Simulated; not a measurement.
# Sn2Y2Au, a composed functional with spin-orbit coupling: a self-consistent calculation at fixed positions

Program: an electronic-structure code (development build), plane waves with its own PAW datasets. The cell is a crystal's, with a point defect. It was generated, and needn't be a real material.

## Input

Lengths are in Å, energies in eV and positions fractional. Keys for the starting density, mixing and convergence are left out.

```yaml
crystal:
  lattice:
    - [2.341918, 4.000743, -0.035913]
    - [-2.388057, 4.027381, -0.091323]
    - [0.088128, -0.116836, 7.455838]
  atoms:
    - { symbol: Sn, position: [0.686403, 0.627325, 0.471284] }
    - { symbol: Sn, position: [0.339603, 0.319231, 0.966231] }
    - { symbol: "Y", position: [0.019826, 0.987004, 0.247442] }
    - { symbol: "Y", position: [0.966336, 0.00347, 0.747466] }
    - { symbol: Au, position: [0.690608, 0.656992, 0.066566] }
kpoints:
  mp_grid: { grid: [3, 3, 1], shift: [0, 0, 0] }
magnetization:
  noncollinear: true
  spin_orbit: true
scf:
  occupations: { method: fermi_dirac }
hamiltonian:
  pseudopotentials: { kind: paw_fr }
  xc:
    exchange: pbe
    correlation: pbe
    exx: { coeff: 0.102, omega: 0.12 }
basis:
  ecutwfc: 420
```

## Result

The hybrid ran on the mesh above. Its free energy and density were then corrected to a 5×5×3 mesh, by adding the change that a PBE run showed between the two meshes.

- Free energy: -32933.6485 eV per cell, -6586.7297 eV per atom (its zero depends on the PAW datasets)
- Valence electrons: 69
- k-points at the start of the run: 5
- Spin: spinor wavefunctions, with every site's spin moment under 0.01 μB

Electrons near each atom are the smooth valence density's integral over a sphere (radii in Å: Sn 1.40, Y 1.40, Au 1.40). The spheres may overlap, only waves up to 11 Å⁻¹ are summed, and the values aren't ionic charges.

| Atom | Electrons |
|---|---|
| Sn 1 | 12.27 |
| Sn 2 | 12.40 |
| Y 3 | 8.81 |
| Y 4 | 8.73 |
| Au 5 | 17.94 |

Long-wave Fourier components of the smooth valence density, as its integral over the cell times exp(-iG·r), in electrons:

| h k l | d, Å | Re | Im |
|---|---|---|---|
| 0 0 1 | 7.452 | 15.8 | -6.72 |
| 0 1 0 | 4.093 | -5.52 | 10.5 |
| 1 0 0 | 4.055 | -1.06 | 14.8 |
| 1 1 0 | 4.012 | -4.13 | -11.5 |
| 0 0 2 | 3.726 | 14.2 | -3.26 |
| 0 1 -1 | 3.644 | -12.6 | -8.08 |
| 1 1 -1 | 3.580 | 0.72 | 3.59 |
| 1 0 1 | 3.568 | 0.48 | -3.41 |
| 1 0 -1 | 3.555 | -12.0 | -6.22 |
| 0 1 1 | 3.534 | 4.01 | -1.30 |
| 1 1 1 | 3.487 | -17.2 | 8.48 |
| 0 1 -2 | 2.806 | -29.3 | 3.65 |
| 1 1 -2 | 2.774 | -13.3 | -8.92 |
| 1 0 2 | 2.749 | -10.6 | 6.83 |

This state isn't known to be the ground state.
